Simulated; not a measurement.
# HTiGaCa, LDA with spin-orbit coupling: a self-consistent calculation at fixed positions

Program: an electronic-structure code (development build), plane waves with its own PAW datasets. The cell is a known structure type with other elements put in, at an estimated volume. It was generated, and needn't be a real material.

## Input

Lengths are in Å, energies in eV and positions fractional. Keys for the starting density, mixing and convergence are left out.

```yaml
crystal:
  lattice:
    - [2.087737, 3.616062, 0.0]
    - [-2.087737, 3.616062, 0.0]
    - [0.0, 0.0, 4.730305]
  atoms:
    - { symbol: H, position: [0.6667, 0.6666, 0.964] }
    - { symbol: Ti, position: [0.3333, 0.3334, 0.4465], spin: 1, spin_axis: [0.0, 0.0, 1.0] }
    - { symbol: Ga, position: [0.6667, 0.6666, 0.6164] }
    - { symbol: Ca, position: [0.0, 0.0, 0.0] }
kpoints:
  mp_grid: { grid: [5, 5, 4], shift: [0.0, 0.0, 0.0] }
magnetization:
  noncollinear: true
  spin_orbit: true
scf:
  occupations: { method: methfessel_paxton, width: 0.0265 }
hamiltonian:
  pseudopotentials: { kind: paw_fr }
  xc: lda
basis:
  ecutwfc: 420
```

## Result

- Free energy: -7944.7433 eV per cell, -1986.1858 eV per atom (its zero depends on the PAW datasets)
- Energy extrapolated to zero smearing: -7944.7433 eV per cell
- Valence electrons: 36
- k-points at the start of the run: 55
- Spin: spinor wavefunctions
- Total spin moment of the cell: about (0.0, 0.0, 0.0) μB

Electrons near each atom are the smooth valence density's integral over a sphere (radii in Å: H 0.66, Ti 1.40, Ga 1.40, Ca 1.40). The spheres may overlap, only waves up to 11 Å⁻¹ are summed, and the values aren't ionic charges. The spin moments are the program's own, under a smooth weight round each atom that overlaps its neighbours', so an atom can show some of a neighbour's spin and they needn't add up to the total.

| Atom | Electrons | Spin moment (x, y, z), μB |
|---|---|---|
| H 1 | 0.63 | 0.00, 0.00, 0.00 |
| Ti 2 | 10.82 | 0.00, 0.00, 0.02 |
| Ga 3 | 12.46 | 0.00, 0.00, 0.00 |
| Ca 4 | 8.52 | 0.00, 0.00, 0.00 |

Long-wave Fourier components of the smooth valence density, as its integral over the cell times exp(-iG·r), in electrons:

| h k l | d, Å | Re | Im |
|---|---|---|---|
| 0 0 1 | 4.730 | -8.94 | 4.56 |
| 0 1 0 | 3.616 | -3.06 | 2.17 |
| 1 0 0 | 3.616 | -3.05 | 2.17 |
| 1 1 0 | 3.616 | -3.05 | -2.17 |
| 0 1 1 | 2.873 | 4.47 | -1.35 |
| 0 1 -1 | 2.873 | 18.9 | 2.43 |
| 1 0 1 | 2.873 | 4.46 | -1.35 |
| 1 0 -1 | 2.873 | 18.9 | 2.42 |
| 1 1 1 | 2.873 | 18.9 | -2.42 |
| 1 1 -1 | 2.873 | 4.46 | 1.35 |
| 0 0 2 | 2.365 | 10.6 | -3.88 |
| 1 2 0 | 2.088 | 16.5 | 0.00 |
| 1 -1 0 | 2.088 | 16.5 | 0.00 |
| 2 1 0 | 2.088 | 16.5 | 0.00 |

This state isn't known to be the ground state.
